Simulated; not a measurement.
# Rh3In3Tm3, a composed functional +U: a self-consistent calculation at fixed positions

Program: an electronic-structure code (development build), plane waves with its own PAW datasets. The cell is a slab in vacuum. It was generated, and needn't be a real material.

## Input

Lengths are in Å, energies in eV and positions fractional. Keys for the starting density, mixing and convergence are left out.

```yaml
crystal:
  lattice:
    - [7.555399, 0.0, 0.0]
    - [3.822561, -6.727407, 0.0]
    - [0.0, 0.0, 19.39935691]
  atoms:
    - { symbol: Rh, position: [0.998807, 0.011109, 0.45560948] }
    - { symbol: In, position: [0.247377, 0.738747, 0.5445812] }
    - { symbol: In, position: [0.982923, 0.284165, 0.56184115] }
    - { symbol: In, position: [0.766603, 0.018303, 0.5528457] }
    - { symbol: Tm, position: [0.582465, 0.395507, 0.44517252] }
    - { symbol: Tm, position: [0.017846, 0.565234, 0.43815886] }
    - { symbol: Tm, position: [0.403498, 0.041264, 0.44828209] }
    - { symbol: Rh, position: [0.340595, 0.346195, 0.53696045] }
    - { symbol: Rh, position: [0.68104, 0.661989, 0.53473747] }
kpoints:
  mp_grid: { grid: [3, 3, 1], shift: [0.0, 0.0, 0.0] }
magnetization:
  spin_polarized: false
scf:
  occupations: { method: fermi_dirac }
hamiltonian:
  pseudopotentials: { kind: paw }
  xc:
    exchange: { pbe: { weight: 1.0, kappa: 0.598, mu: 0.1868 } }
    correlation: pbe
  hubbard:
    projectors: all-electron-ortho-atomic
    sites: [{ species: Tm, l: f, u_eff: 6.6 }]
efield:
  axis: 3
  dipole_correction: true
basis:
  ecutwfc: 420
```

## Result

- Free energy: -74402.8986 eV per cell, -8266.9887 eV per atom (its zero depends on the PAW datasets)
- Energy extrapolated to zero smearing: -74402.6044 eV per cell
- Valence electrons: 159
- k-points at the start of the run: 5
- Spin: not polarised

Electrons near each atom are the smooth valence density's integral over a sphere (radii in Å: Rh 1.40, In 1.40, Tm 1.40). The spheres may overlap, only waves up to 11 Å⁻¹ are summed, and the values aren't ionic charges.

| Atom | Electrons |
|---|---|
| Rh 1 | 16.16 |
| In 2 | 11.43 |
| In 3 | 11.38 |
| In 4 | 11.45 |
| Tm 5 | 20.87 |
| Tm 6 | 20.82 |
| Tm 7 | 20.83 |
| Rh 8 | 16.17 |
| Rh 9 | 16.02 |

Eigenvalues of the Hubbard occupation matrices (for one spin):

- Tm 5 4f: 0.35 1.00 1.00 1.00 1.00 1.00 1.00
- Tm 6 4f: 0.38 1.00 1.00 1.00 1.00 1.00 1.00
- Tm 7 4f: 0.38 1.00 1.00 1.00 1.00 1.00 1.00

Long-wave Fourier components of the smooth valence density, as the integral over the cell of the density times exp(-iG·r), in electrons:

| h k l | d, Å | Re | Im |
|---|---|---|---|
| 0 0 1 | 19.399 | -149 | -7.99 |
| 0 0 2 | 9.700 | 122 | 14.3 |
| 0 1 0 | 6.727 | -8.84 | -11.5 |
| 1 1 0 | 6.606 | -3.44 | 7.36 |
| 1 0 0 | 6.569 | -1.17 | -1.57 |
| 0 0 3 | 6.466 | -83.2 | -17.9 |
| 0 1 1 | 6.356 | 6.49 | 11.2 |
| 0 1 -1 | 6.356 | 9.64 | 9.71 |
| 1 1 1 | 6.254 | 5.29 | -4.92 |
| 1 1 -1 | 6.254 | 0.81 | -8.83 |
| 1 0 1 | 6.222 | -0.25 | 2.34 |
| 1 0 -1 | 6.222 | 4.10 | 0.91 |
| 0 1 2 | 5.528 | -2.65 | -8.40 |
| 0 1 -2 | 5.528 | -9.19 | -6.75 |

This state isn't known to be the ground state. Spin polarisation was switched off, and a magnetic state may lie much lower.
